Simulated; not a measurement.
# La2Cu2Ga2, r2SCAN with spin-orbit coupling: a self-consistent calculation at fixed positions

Program: an electronic-structure code (development build), plane waves with its own PAW datasets. The cell is a known structure type with other elements put in, then strained and with its atoms displaced. It was generated, and needn't be a real material.

## Input

Lengths are in Å, energies in eV and positions fractional. Keys for the starting density, mixing and convergence are left out.

```yaml
crystal:
  lattice:
    - [4.49475, 0.032323, -0.094706]
    - [-2.219382, 3.742086, -0.035077]
    - [-0.181063, -0.181972, 8.115898]
  atoms:
    - { symbol: La, position: [0.968078, 0.967575, 0.021386] }
    - { symbol: La, position: [0.020588, 0.958292, 0.506091] }
    - { symbol: Cu, position: [0.372033, 0.61974, 0.222578] }
    - { symbol: Cu, position: [0.741679, 0.426786, 0.757774] }
    - { symbol: Ga, position: [0.322671, 0.669367, 0.754801] }
    - { symbol: Ga, position: [0.634834, 0.385037, 0.275187] }
kpoints:
  mp_grid: { grid: [5, 5, 3], shift: [0.0, 0.0, 0.0] }
magnetization:
  noncollinear: true
  spin_orbit: true
scf:
  occupations: { method: fermi_dirac }
hamiltonian:
  pseudopotentials: { kind: paw_fr }
  xc: r2scan
basis:
  ecutwfc: 500
```

## Result

- Free energy: -33336.7192 eV per cell, -5556.1199 eV per atom (its zero depends on the PAW datasets)
- Energy extrapolated to zero smearing: -33336.6253 eV per cell
- Valence electrons: 86
- k-points at the start of the run: 38
- Spin: spinor wavefunctions, with every site's spin moment under 0.01 μB

Electrons near each atom are the smooth valence density's integral over a sphere (radii in Å: La 1.40, Cu 1.40, Ga 1.40). The spheres may overlap, only waves up to 11 Å⁻¹ are summed, and the values aren't ionic charges.

| Atom | Electrons |
|---|---|
| La 1 | 8.18 |
| La 2 | 8.18 |
| Cu 3 | 18.93 |
| Cu 4 | 18.61 |
| Ga 5 | 12.16 |
| Ga 6 | 12.66 |

Long-wave Fourier components of the smooth valence density, as its integral over the cell times exp(-iG·r), in electrons:

| h k l | d, Å | Re | Im |
|---|---|---|---|
| 0 0 1 | 8.104 | 2.37 | -0.51 |
| 0 0 2 | 4.052 | -40.3 | -2.07 |
| 1 0 0 | 3.877 | -12.1 | 3.38 |
| 1 -1 0 | 3.832 | -1.05 | -2.74 |
| 0 1 0 | 3.755 | -27.9 | 8.59 |
| 1 0 -1 | 3.582 | 9.11 | -12.6 |
| 1 -1 -1 | 3.484 | -11.8 | 18.2 |
| 0 1 -1 | 3.466 | -3.89 | 3.17 |
| 1 -1 1 | 3.446 | 11.7 | -6.83 |
| 1 0 1 | 3.419 | -11.2 | 10.4 |
| 0 1 1 | 3.352 | 0.80 | 1.87 |
| 1 0 -2 | 2.889 | 33.1 | -2.67 |
| 0 1 -2 | 2.817 | 34.1 | -2.22 |
| 1 -1 -2 | 2.804 | 8.65 | 1.58 |

This state isn't known to be the ground state.
